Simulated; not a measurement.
# Os4W, a composed functional: a self-consistent calculation at fixed positions

Program: an electronic-structure code (development build), plane waves with its own PAW datasets. The cell is a known structure type with other elements put in, at an estimated volume. It was generated, and needn't be a real material.

## Input

Lengths are in Å, energies in eV and positions fractional. Keys for the starting density, mixing and convergence are left out.

```yaml
crystal:
  lattice:
    - [0.0, 0.0, 3.815526]
    - [3.076691, -3.076691, 1.907763]
    - [3.076691, 3.076691, -1.907763]
  atoms:
    - { symbol: Os, position: [0.4, 0.8, 0.6] }
    - { symbol: Os, position: [0.2, 0.4, 0.8] }
    - { symbol: Os, position: [0.6, 0.2, 0.4] }
    - { symbol: Os, position: [0.8, 0.6, 0.2] }
    - { symbol: W, position: [0.0, 0.0, 0.0] }
kpoints:
  mp_grid: { grid: [3, 3, 3], shift: [0, 0, 0] }
magnetization:
  spin_polarized: false
scf:
  occupations: { method: cold, width: 0.0145 }
hamiltonian:
  pseudopotentials: { kind: paw }
  xc:
    exchange: pbe
    correlation: pbe
    exx: { coeff: 0.308, omega: 0.235 }
basis:
  ecutwfc: 420
```

## Result

The hybrid ran on the mesh above. Its free energy and density were then corrected to a 6×4×4 mesh, by adding the change that a PBE run showed between the two meshes.

- Free energy: -55930.1504 eV per cell, -11186.0301 eV per atom (its zero depends on the PAW datasets)
- Valence electrons: 78
- k-points at the start of the run: 6
- Spin: not polarised

Electrons near each atom are the smooth valence density's integral over a sphere (radii in Å: Os 1.40, W 1.40). The spheres may overlap, only waves up to 11 Å⁻¹ are summed, and the values aren't ionic charges.

| Atom | Electrons |
|---|---|
| Os 1 | 15.15 |
| Os 2 | 15.15 |
| Os 3 | 15.15 |
| Os 4 | 15.15 |
| W 5 | 12.67 |

Long-wave Fourier components of the smooth valence density, as its integral over the cell times exp(-iG·r), in electrons:

| h k l | d, Å | Re | Im |
|---|---|---|---|
| 0 0 1 | 4.351 | -1.99 | 0.00 |
| 0 1 0 | 4.351 | -1.99 | 0.00 |
| 1 0 0 | 3.243 | -1.84 | 0.00 |
| 1 0 -1 | 3.243 | -1.84 | 0.00 |
| 1 1 0 | 3.243 | -1.84 | 0.00 |
| 1 1 -1 | 3.243 | -1.84 | 0.00 |
| 0 1 1 | 3.077 | -1.86 | 0.00 |
| 0 1 -1 | 3.077 | -1.86 | 0.00 |
| 1 0 1 | 2.232 | 29.1 | 0.00 |
| 1 0 -2 | 2.232 | -1.41 | 0.00 |
| 1 1 1 | 2.232 | -1.41 | 0.00 |
| 1 1 -2 | 2.232 | 29.1 | 0.00 |
| 1 2 0 | 2.232 | 29.1 | 0.00 |
| 1 2 -1 | 2.232 | -1.42 | 0.00 |

This state isn't known to be the ground state.
